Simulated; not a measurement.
# Mg2Si2Ce, r2SCAN: a self-consistent calculation at fixed positions

Program: an electronic-structure code (development build), plane waves with its own PAW datasets. The cell is strained, with displaced atoms. It was generated, and needn't be a real material.

## Input

Lengths are in Å, energies in eV and positions fractional. Keys for the starting density, mixing and convergence are left out.

```yaml
crystal:
  lattice:
    - [4.217929, 0.057876, -0.031336]
    - [0.057876, 4.313118, -0.038899]
    - [-0.042506, -0.052765, 5.681098]
  atoms:
    - { symbol: Mg, position: [0.999886, 0.523167, 0.523371] }
    - { symbol: Mg, position: [0.529148, 0.991934, 0.488453] }
    - { symbol: Si, position: [0.464251, 0.525243, 0.218285] }
    - { symbol: Si, position: [0.481284, 0.501403, 0.721965] }
    - { symbol: Ce, position: [0.016498, 0.970556, 0.99492] }
kpoints:
  mp_grid: { grid: [4, 4, 3], shift: [0.0, 0.5, 0.5] }
magnetization:
  spin_polarized: false
scf:
  occupations: { method: fermi_dirac }
  lower_state_search: standard
hamiltonian:
  pseudopotentials: { kind: paw }
  xc: r2scan
basis:
  ecutwfc: 500
```

## Result

- Free energy: -11721.2689 eV per cell, -2344.2538 eV per atom (its zero depends on the PAW datasets)
- Energy extrapolated to zero smearing: -11721.1775 eV per cell
- Valence electrons: 40
- k-points at the start of the run: 24
- Spin: not polarised

Electrons near each atom are the smooth valence density's integral over a sphere (radii in Å: Mg 1.40, Si 1.40, Ce 1.40). The spheres may overlap, only waves up to 11 Å⁻¹ are summed, and the values aren't ionic charges.

| Atom | Electrons |
|---|---|
| Mg 1 | 9.33 |
| Mg 2 | 9.22 |
| Si 3 | 3.31 |
| Si 4 | 3.47 |
| Ce 5 | 9.25 |

Long-wave Fourier components of the smooth valence density, as its integral over the cell times exp(-iG·r), in electrons:

| h k l | d, Å | Re | Im |
|---|---|---|---|
| 0 0 1 | 5.680 | -8.63 | 0.95 |
| 0 1 0 | 4.311 | 2.71 | 3.38 |
| 1 0 0 | 4.216 | 2.90 | -0.03 |
| 0 1 -1 | 3.464 | 5.29 | 1.14 |
| 1 0 -1 | 3.409 | 5.43 | -3.76 |
| 0 1 1 | 3.405 | 5.31 | -1.90 |
| 1 0 1 | 3.362 | 5.23 | -0.21 |
| 1 1 0 | 3.056 | -7.26 | 2.58 |
| 1 -1 0 | 2.975 | -7.69 | -0.11 |
| 0 0 2 | 2.840 | 15.7 | -1.56 |
| 1 1 -1 | 2.718 | 17.2 | -1.21 |
| 1 1 1 | 2.665 | 16.6 | -1.92 |
| 1 -1 1 | 2.638 | 16.8 | -1.85 |
| 1 -1 -1 | 2.633 | 15.8 | -1.22 |

This state isn't known to be the ground state.
